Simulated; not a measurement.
# Cm16O16, PBE: a self-consistent calculation at fixed positions

Program: an electronic-structure code (development build), plane waves with its own PAW datasets. The cell is strained, with displaced atoms. It was generated, and needn't be a real material.

## Input

Lengths are in Å, energies in eV and positions fractional. Keys for the starting density, mixing and convergence are left out.

```yaml
crystal:
  lattice:
    - [-2.554025, 4.940449, 7.525403]
    - [7.500271, 5.003088, -2.604161]
    - [-2.488778, 5.018742, -2.538914]
  atoms:
    - { symbol: Cm, position: [0.019765, 0.995357, 0.995172] }
    - { symbol: Cm, position: [0.5003, 0.506571, 0.049608] }
    - { symbol: Cm, position: [0.779941, 0.733535, 0.474328] }
    - { symbol: Cm, position: [0.012775, 0.485708, 0.498891] }
    - { symbol: Cm, position: [0.101627, 0.876391, 0.51676] }
    - { symbol: Cm, position: [0.241164, 0.225483, 0.558412] }
    - { symbol: Cm, position: [0.352857, 0.123346, 0.012924] }
    - { symbol: Cm, position: [0.515693, 0.989125, 0.52439] }
    - { symbol: Cm, position: [0.591313, 0.364609, 0.53225] }
    - { symbol: Cm, position: [0.72902, 0.247198, 0.031952] }
    - { symbol: Cm, position: [0.885038, 0.645582, 0.024821] }
    - { symbol: Cm, position: [0.120843, 0.372702, 0.999315] }
    - { symbol: Cm, position: [0.255018, 0.777056, 0.013294] }
    - { symbol: Cm, position: [0.417104, 0.60633, 0.561311] }
    - { symbol: Cm, position: [0.629341, 0.874926, 0.013683] }
    - { symbol: Cm, position: [0.865441, 0.132325, 0.567731] }
    - { symbol: O, position: [0.369501, 0.381255, 0.737757] }
    - { symbol: O, position: [0.730286, 0.512819, 0.793237] }
    - { symbol: O, position: [0.873277, 0.872086, 0.729712] }
    - { symbol: O, position: [0.999711, 0.741822, 0.287857] }
    - { symbol: O, position: [0.139181, 0.154812, 0.216595] }
    - { symbol: O, position: [0.265191, 0.031012, 0.726717] }
    - { symbol: O, position: [0.385551, 0.89581, 0.223832] }
    - { symbol: O, position: [0.493644, 0.22202, 0.272513] }
    - { symbol: O, position: [0.614356, 0.645292, 0.220249] }
    - { symbol: O, position: [0.748265, 0.98214, 0.227323] }
    - { symbol: O, position: [0.874394, 0.375456, 0.264813] }
    - { symbol: O, position: [0.988862, 0.241556, 0.721743] }
    - { symbol: O, position: [0.129781, 0.635345, 0.755214] }
    - { symbol: O, position: [0.217454, 0.502493, 0.297973] }
    - { symbol: O, position: [0.539431, 0.753668, 0.736307] }
    - { symbol: O, position: [0.650275, 0.148468, 0.771203] }
kpoints:
  mp_grid: { grid: [2, 2, 3], shift: [0.0, 0.0, 0.5] }
magnetization:
  spin_polarized: false
scf:
  occupations: { method: fermi_dirac }
  lower_state_search: "off"
hamiltonian:
  pseudopotentials: { kind: paw }
  xc: pbe
basis:
  ecutwfc: 420
```

## Result

- Free energy: -268160.6328 eV per cell, -8380.0198 eV per atom (its zero depends on the PAW datasets)
- Energy extrapolated to zero smearing: -268157.2273 eV per cell
- Valence electrons: 384
- k-points at the start of the run: 8
- Spin: not polarised

Electrons near each atom are the smooth valence density's integral over a sphere (radii in Å: Cm 1.40, O 0.95). The spheres may overlap, only waves up to 11 Å⁻¹ are summed, and the values aren't ionic charges.

| Atom | Electrons |
|---|---|
| Cm 1 | 15.66 |
| Cm 2 | 15.68 |
| Cm 3 | 15.74 |
| Cm 4 | 15.80 |
| Cm 5 | 15.65 |
| Cm 6 | 15.94 |
| Cm 7 | 15.72 |
| Cm 8 | 15.57 |
| Cm 9 | 15.67 |
| Cm 10 | 15.62 |
| Cm 11 | 15.60 |
| Cm 12 | 15.60 |
| Cm 13 | 15.59 |
| Cm 14 | 15.81 |
| Cm 15 | 15.72 |
| Cm 16 | 15.96 |
| O 17 | 5.75 |
| O 18 | 5.57 |
| O 19 | 5.65 |
| O 20 | 5.73 |
| O 21 | 5.65 |
| O 22 | 5.78 |
| O 23 | 5.61 |
| O 24 | 5.62 |
| O 25 | 5.73 |
| O 26 | 5.61 |
| O 27 | 5.57 |
| O 28 | 5.78 |
| O 29 | 5.55 |
| O 30 | 5.65 |
| O 31 | 5.64 |
| O 32 | 5.69 |

Long-wave Fourier components of the smooth valence density, as the integral over the cell of the density times exp(-iG·r), in electrons:

| h k l | d, Å | Re | Im |
|---|---|---|---|
| 1 0 0 | 8.931 | 0.08 | 1.26 |
| 0 1 0 | 8.922 | 5.55 | -1.40 |
| 1 -1 0 | 7.136 | 13.2 | -5.95 |
| 0 0 1 | 5.793 | 1.44 | 8.74 |
| 1 1 0 | 5.721 | -6.77 | 0.47 |
| 0 1 1 | 5.594 | 17.3 | 9.48 |
| 1 0 1 | 5.549 | 3.57 | -3.01 |
| 1 1 1 | 4.995 | 2.03 | 3.03 |
| 1 -1 -1 | 4.522 | 5.01 | -9.06 |
| 1 -1 1 | 4.473 | -11.4 | 4.66 |
| 2 0 0 | 4.466 | 11.0 | -11.5 |
| 0 2 0 | 4.461 | -5.83 | -2.05 |
| 2 -1 0 | 4.394 | -10.1 | -9.66 |
| 1 -2 0 | 4.391 | -9.78 | -13.6 |

This state isn't known to be the ground state. Spin polarisation was switched off, and a magnetic state may lie much lower.
